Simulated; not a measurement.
# Si2Se4, PBE: a self-consistent calculation at fixed positions

Program: an electronic-structure code (development build), plane waves with its own PAW datasets. The cell is a known structure type with other elements put in, then strained and with its atoms displaced. It was generated, and needn't be a real material.

## Input

Lengths are in Å, energies in eV and positions fractional. Keys for the starting density, mixing and convergence are left out.

```yaml
crystal:
  lattice:
    - [-0.004021, -0.00199, 5.827313]
    - [5.036741, -2.966912, 2.911198]
    - [5.049164, 2.981143, -2.918144]
  atoms:
    - { symbol: Si, position: [0.262452, 0.026531, 0.01908] }
    - { symbol: Si, position: [0.751802, 0.021253, 0.99114] }
    - { symbol: Se, position: [0.219203, 0.935079, 0.307129] }
    - { symbol: Se, position: [0.787264, 0.113374, 0.654823] }
    - { symbol: Se, position: [0.289506, 0.339401, 0.91722] }
    - { symbol: Se, position: [0.7081, 0.655453, 0.089851] }
kpoints:
  mp_grid: { grid: [4, 4, 4], shift: [0.5, 0.0, 0.0] }
magnetization:
  spin_polarized: false
scf:
  occupations: { method: fermi_dirac }
  lower_state_search: "off"
hamiltonian:
  pseudopotentials: { kind: paw }
  xc: pbe
basis:
  ecutwfc: 420
```

## Result

- Free energy: -23149.4627 eV per cell, -3858.2438 eV per atom (its zero depends on the PAW datasets)
- Energy extrapolated to zero smearing: -23149.4626 eV per cell
- Valence electrons: 72
- k-points at the start of the run: 32
- Spin: not polarised

Electrons near each atom are the smooth valence density's integral over a sphere (radii in Å: Si 1.40, Se 1.40). The spheres may overlap, only waves up to 11 Å⁻¹ are summed, and the values aren't ionic charges.

| Atom | Electrons |
|---|---|
| Si 1 | 4.13 |
| Si 2 | 3.54 |
| Se 3 | 15.36 |
| Se 4 | 15.06 |
| Se 5 | 15.25 |
| Se 6 | 14.97 |

Long-wave Fourier components of the smooth valence density, as its integral over the cell times exp(-iG·r), in electrons:

| h k l | d, Å | Re | Im |
|---|---|---|---|
| 0 0 1 | 5.128 | 15.9 | -2.16 |
| 0 1 0 | 5.116 | 12.9 | -4.47 |
| 1 0 -1 | 5.049 | 1.56 | -3.55 |
| 0 1 1 | 5.043 | 6.13 | -0.84 |
| 1 1 0 | 5.043 | 0.21 | -3.72 |
| 1 1 -1 | 4.163 | 2.88 | -2.66 |
| 1 0 0 | 4.160 | -1.19 | -0.18 |
| 1 0 -2 | 3.215 | -41.9 | 4.17 |
| 1 1 1 | 3.211 | -43.7 | 1.18 |
| 1 -1 -1 | 3.208 | 44.8 | 0.57 |
| 1 2 0 | 3.206 | 43.2 | -6.14 |
| 0 1 -1 | 2.973 | -35.1 | 3.98 |
| 0 1 2 | 2.930 | -7.67 | -2.48 |
| 0 2 1 | 2.923 | -3.41 | -3.20 |

This state isn't known to be the ground state.
